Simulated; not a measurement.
# C2Cl2O4Pb2, PBEsol with spin-orbit coupling: a self-consistent calculation at fixed positions

Program: an electronic-structure code (development build), plane waves with its own PAW datasets. The cell matches entry 1532688 of the Crystallography Open Database, at 1.042 times its volume per atom.

## Input

Lengths are in Å, energies in eV and positions fractional. Keys for the starting density, mixing and convergence are left out.

```yaml
crystal:
  lattice:
    - [3.011735, 2.976402, 0.0]
    - [3.011735, -2.976402, 0.0]
    - [0.871021, 0.0, -9.512026]
  atoms:
    - { symbol: C, position: [0.633, 0.367, 0.5] }
    - { symbol: C, position: [0.367, 0.633, 0.5] }
    - { symbol: Cl, position: [0.273, 0.273, 0.8811] }
    - { symbol: Cl, position: [0.727, 0.727, 0.1189] }
    - { symbol: O, position: [0.788, 0.328, 0.6109] }
    - { symbol: O, position: [0.672, 0.212, 0.3891] }
    - { symbol: O, position: [0.212, 0.672, 0.3891] }
    - { symbol: O, position: [0.328, 0.788, 0.6109] }
    - { symbol: Pb, position: [0.7732, 0.7732, 0.777] }
    - { symbol: Pb, position: [0.2268, 0.2268, 0.223] }
kpoints:
  mp_grid: { grid: [4, 4, 2], shift: [0.0, 0.0, 0.5] }
magnetization:
  noncollinear: true
  spin_orbit: true
scf:
  occupations: { method: fermi_dirac }
hamiltonian:
  pseudopotentials: { kind: paw_fr }
  xc: pbesol
basis:
  ecutwfc: 420
```

## Result

- Free energy: -28445.0336 eV per cell, -2844.5034 eV per atom (its zero depends on the PAW datasets)
- Energy extrapolated to zero smearing: -28445.0336 eV per cell
- Valence electrons: 74
- k-points at the start of the run: 10
- Spin: spinor wavefunctions, with every site's spin moment under 0.01 μB

Electrons near each atom are the smooth valence density's integral over a sphere (radii in Å: C 1.06, Cl 1.28, O 0.95, Pb 1.40). The spheres may overlap, only waves up to 11 Å⁻¹ are summed, and the values aren't ionic charges.

| Atom | Electrons |
|---|---|
| C 1 | 5.34 |
| C 2 | 5.34 |
| Cl 3 | 6.14 |
| Cl 4 | 6.14 |
| O 5 | 5.88 |
| O 6 | 5.88 |
| O 7 | 5.88 |
| O 8 | 5.88 |
| Pb 9 | 11.73 |
| Pb 10 | 11.73 |

Long-wave Fourier components of the smooth valence density, as its integral over the cell times exp(-iG·r), in electrons:

| h k l | d, Å | Re | Im |
|---|---|---|---|
| 0 0 1 | 9.512 | -11.3 | 0.00 |
| 0 0 2 | 4.756 | -9.01 | 0.00 |
| 0 1 0 | 4.225 | -4.78 | 0.00 |
| 1 0 0 | 4.225 | -4.78 | 0.00 |
| 0 1 1 | 3.957 | -7.46 | 0.00 |
| 1 0 1 | 3.957 | -7.46 | 0.00 |
| 0 1 -1 | 3.773 | 16.7 | 0.00 |
| 1 0 -1 | 3.773 | 16.7 | 0.00 |
| 0 1 2 | 3.265 | -2.50 | 0.00 |
| 1 0 2 | 3.265 | -2.50 | 0.00 |
| 0 0 3 | 3.171 | -7.50 | 0.00 |
| 0 1 -2 | 3.063 | -8.23 | 0.00 |
| 1 0 -2 | 3.063 | -8.23 | 0.00 |
| 1 1 0 | 2.999 | -3.44 | 0.00 |

This state isn't known to be the ground state.
